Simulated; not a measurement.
# Ni4CeCd, a composed functional: a self-consistent calculation at fixed positions

Program: an electronic-structure code (development build), plane waves with its own PAW datasets. The cell is strained, with displaced atoms. It was generated, and needn't be a real material.

## Input

Lengths are in Å, energies in eV and positions fractional. Keys for the starting density, mixing and convergence are left out.

```yaml
crystal:
  lattice:
    - [-0.119544, 3.380066, 3.633114]
    - [3.428179, -0.077247, 3.590816]
    - [3.360822, 3.270411, -0.00989]
  atoms:
    - { symbol: Ni, position: [0.62558, 0.669728, 0.627177], spin: 2.0 }
    - { symbol: Ni, position: [0.096296, 0.619318, 0.65355], spin: 2.0 }
    - { symbol: Ni, position: [0.623425, 0.649601, 0.142536], spin: 2.0 }
    - { symbol: Ni, position: [0.626419, 0.135313, 0.614715], spin: 2.0 }
    - { symbol: Ce, position: [0.263129, 0.239755, 0.241734], spin: 1.0 }
    - { symbol: Cd, position: [0.986195, 0.996363, 0.002249] }
kpoints:
  mp_grid: { grid: [5, 5, 5], shift: [0, 0, 0] }
magnetization:
  spin_polarized: true
scf:
  occupations: { method: fermi_dirac }
hamiltonian:
  pseudopotentials: { kind: paw }
  xc:
    exchange: pbe
    correlation: pbe
    exx: { coeff: 0.226, omega: 0.171 }
basis:
  ecutwfc: 420
```

## Result

- Free energy: -38188.6365 eV per cell, -6364.7728 eV per atom (its zero depends on the PAW datasets)
- Energy extrapolated to zero smearing: -38188.5935 eV per cell
- Valence electrons: 104
- k-points at the start of the run: 63
- Spin: collinear
- Total spin moment of the cell: about 1.0 μB

Electrons near each atom are the smooth valence density's integral over a sphere (radii in Å: Ni 1.38, Ce 1.40, Cd 1.40). The spheres may overlap, only waves up to 11 Å⁻¹ are summed, and the values aren't ionic charges. The spin moments are the program's own, from other spheres that don't overlap.

| Atom | Electrons | Spin moment, μB |
|---|---|---|
| Ni 1 | 18.01 | 0.51 |
| Ni 2 | 17.95 | 0.47 |
| Ni 3 | 17.99 | 0.52 |
| Ni 4 | 17.98 | 0.50 |
| Ce 5 | 9.50 | -0.41 |
| Cd 6 | 18.98 | -0.02 |

Long-wave Fourier components of the smooth valence density, as its integral over the cell times exp(-iG·r), in electrons:

| h k l | d, Å | Re | Im |
|---|---|---|---|
| 1 0 0 | 4.118 | -4.70 | 18.4 |
| 0 1 0 | 4.054 | -1.30 | 18.3 |
| 0 0 1 | 3.941 | -5.23 | 14.8 |
| 1 1 1 | 3.927 | -5.55 | -14.3 |
| 1 1 0 | 3.616 | 0.60 | 2.12 |
| 0 1 1 | 3.450 | 6.65 | -0.27 |
| 1 0 1 | 3.360 | 11.1 | 1.17 |
| 1 0 -1 | 2.514 | 15.5 | -5.88 |
| 1 2 1 | 2.479 | 15.4 | 5.29 |
| 1 -1 0 | 2.476 | 13.9 | 3.23 |
| 2 1 1 | 2.472 | 14.7 | -0.24 |
| 0 1 -1 | 2.451 | 13.7 | 1.96 |
| 1 1 2 | 2.344 | 14.6 | 7.94 |
| 2 1 0 | 2.182 | 24.8 | 19.3 |

This state isn't known to be the ground state. An open f shell has many self-consistent states, and a run often ends in a higher one.
